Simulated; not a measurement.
# Fe2Cl4, r2SCAN +U: a self-consistent calculation at fixed positions

Program: an electronic-structure code (development build), plane waves with its own PAW datasets. The cell is a known structure type with other elements put in, at an estimated volume. It was generated, and needn't be a real material.

## Input

Lengths are in Å, energies in eV and positions fractional. Keys for the starting density, mixing and convergence are left out.

```yaml
crystal:
  lattice:
    - [5.9769633, 0.0, 0.0]
    - [0.0, 5.9769633, 0.0]
    - [0.0, 0.0, 3.92896685]
  atoms:
    - { symbol: Fe, position: [0.0, 0.0, 0.0], spin: 4.0 }
    - { symbol: Fe, position: [0.5, 0.5, 0.5], spin: 4.0 }
    - { symbol: Cl, position: [0.304, 0.304, 0.0] }
    - { symbol: Cl, position: [0.696, 0.696, 0.0] }
    - { symbol: Cl, position: [0.804, 0.196, 0.5] }
    - { symbol: Cl, position: [0.196, 0.804, 0.5] }
kpoints:
  mp_grid: { grid: [3, 3, 5], shift: [0.0, 0.0, 0.5] }
magnetization:
  spin_polarized: true
scf:
  occupations: { method: fermi_dirac }
  lower_state_search: full
hamiltonian:
  pseudopotentials: { kind: paw }
  xc: r2scan
  hubbard:
    projectors: all-electron-ortho-atomic
    sites: [{ species: Fe, l: d, u_eff: 5.21 }]
basis:
  ecutwfc: 500
```

## Result

- Free energy: -13310.7342 eV per cell, -2218.4557 eV per atom (its zero depends on the PAW datasets)
- Energy extrapolated to zero smearing: -13310.7342 eV per cell
- Valence electrons: 60
- k-points at the start of the run: 23 (the crystal's symmetry wasn't imposed)
- Spin: collinear
- Total spin moment of the cell: about 0.0 μB

Electrons near each atom are the smooth valence density's integral over a sphere (radii in Å: Fe 1.40, Cl 1.28). The spheres may overlap, only waves up to 11 Å⁻¹ are summed, and the values aren't ionic charges. The spin moments are the program's own, from other spheres that don't overlap.

| Atom | Electrons | Spin moment, μB |
|---|---|---|
| Fe 1 | 14.75 | -3.73 |
| Fe 2 | 14.75 | 3.73 |
| Cl 3 | 6.26 | 0.01 |
| Cl 4 | 6.26 | 0.01 |
| Cl 5 | 6.26 | -0.01 |
| Cl 6 | 6.26 | -0.01 |

Long-wave Fourier components of the smooth valence density, as the integral over the cell of the density times exp(-iG·r), in electrons:

| h k l | d, Å | Re | Im |
|---|---|---|---|
| 1 1 0 | 4.226 | 28.0 | 0.00 |
| 1 -1 0 | 4.226 | 28.0 | 0.00 |
| 0 1 1 | 3.283 | 18.1 | 0.00 |
| 0 1 -1 | 3.283 | 18.1 | 0.00 |
| 1 0 1 | 3.283 | 18.1 | 0.00 |
| 1 0 -1 | 3.283 | 18.1 | 0.00 |
| 0 2 0 | 2.989 | 11.6 | 0.00 |
| 2 0 0 | 2.989 | 11.6 | 0.00 |
| 1 1 1 | 2.878 | -11.7 | 0.00 |
| 1 1 -1 | 2.878 | -11.7 | 0.00 |
| 1 -1 1 | 2.878 | 11.7 | 0.00 |
| 1 -1 -1 | 2.878 | 11.7 | 0.00 |
| 1 2 0 | 2.673 | 7.09 | 0.00 |
| 1 -2 0 | 2.673 | -7.09 | 0.00 |

This state isn't known to be the ground state.
